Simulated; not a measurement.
# H8Na2Ga2, PBE: a self-consistent calculation at fixed positions

Program: an electronic-structure code (development build), plane waves with its own PAW datasets. The cell is a slab in vacuum. It was generated, and needn't be a real material.

## Input

Lengths are in Å, energies in eV and positions fractional. Keys for the starting density, mixing and convergence are left out.

```yaml
crystal:
  lattice:
    - [4.615701, 0.0, 0.0]
    - [0.145772, 6.961735, 0.0]
    - [0.0, 0.0, 14.399248]
  atoms:
    - { symbol: H, position: [0.299571, 0.747737, 0.217643] }
    - { symbol: H, position: [0.798299, 0.262221, 0.095944] }
    - { symbol: H, position: [0.23952, 0.231517, 0.217201] }
    - { symbol: H, position: [0.87877, 0.738907, 0.108193] }
    - { symbol: H, position: [0.329751, 0.603365, 0.073392] }
    - { symbol: H, position: [0.730316, 0.073539, 0.260704] }
    - { symbol: H, position: [0.75945, 0.411712, 0.264076] }
    - { symbol: H, position: [0.320155, 0.925237, 0.069696] }
    - { symbol: Na, position: [0.690242, 0.787425, 0.277296] }
    - { symbol: Na, position: [0.397265, 0.250551, 0.032968] }
    - { symbol: Ga, position: [0.197202, 0.752708, 0.103295] }
    - { symbol: Ga, position: [0.915494, 0.268176, 0.216481] }
kpoints:
  mp_grid: { grid: [4, 3, 1], shift: [0.5, 0.5, 0.0] }
magnetization:
  spin_polarized: false
scf:
  occupations: { method: fermi_dirac }
  lower_state_search: "off"
hamiltonian:
  pseudopotentials: { kind: paw }
  xc: pbe
basis:
  ecutwfc: 420
```

## Result

- Free energy: -10663.9073 eV per cell, -888.6589 eV per atom (its zero depends on the PAW datasets)
- Energy extrapolated to zero smearing: -10663.9073 eV per cell
- Valence electrons: 52
- k-points at the start of the run: 6
- Spin: not polarised

Electrons near each atom are the smooth valence density's integral over a sphere (radii in Å: H 0.66, Na 1.40, Ga 1.40). The spheres may overlap, only waves up to 11 Å⁻¹ are summed, and the values aren't ionic charges.

| Atom | Electrons |
|---|---|
| H 1 | 0.67 |
| H 2 | 0.64 |
| H 3 | 0.70 |
| H 4 | 0.73 |
| H 5 | 0.89 |
| H 6 | 0.67 |
| H 7 | 0.78 |
| H 8 | 0.77 |
| Na 9 | 8.22 |
| Na 10 | 8.16 |
| Ga 11 | 13.06 |
| Ga 12 | 12.53 |

Long-wave Fourier components of the smooth valence density, as the integral over the cell of the density times exp(-iG·r), in electrons:

| h k l | d, Å | Re | Im |
|---|---|---|---|
| 0 0 1 | 14.399 | 23.6 | -36.8 |
| 0 0 2 | 7.200 | -10.0 | -21.2 |
| 0 1 0 | 6.962 | 0.87 | 0.01 |
| 0 1 1 | 6.268 | 0.81 | -1.93 |
| 0 1 -1 | 6.268 | -1.70 | -0.34 |
| 0 1 2 | 5.005 | 0.91 | 1.30 |
| 0 1 -2 | 5.005 | -2.22 | -0.64 |
| 0 0 3 | 4.800 | -1.40 | 0.57 |
| 1 0 0 | 4.615 | 3.89 | -2.33 |
| 1 0 1 | 4.394 | 4.64 | -20.3 |
| 1 0 -1 | 4.394 | -6.06 | -6.13 |
| 0 1 3 | 3.952 | 10.3 | 0.19 |
| 0 1 -3 | 3.952 | -7.37 | -1.02 |
| 1 0 2 | 3.885 | -21.9 | -23.8 |

This state isn't known to be the ground state.
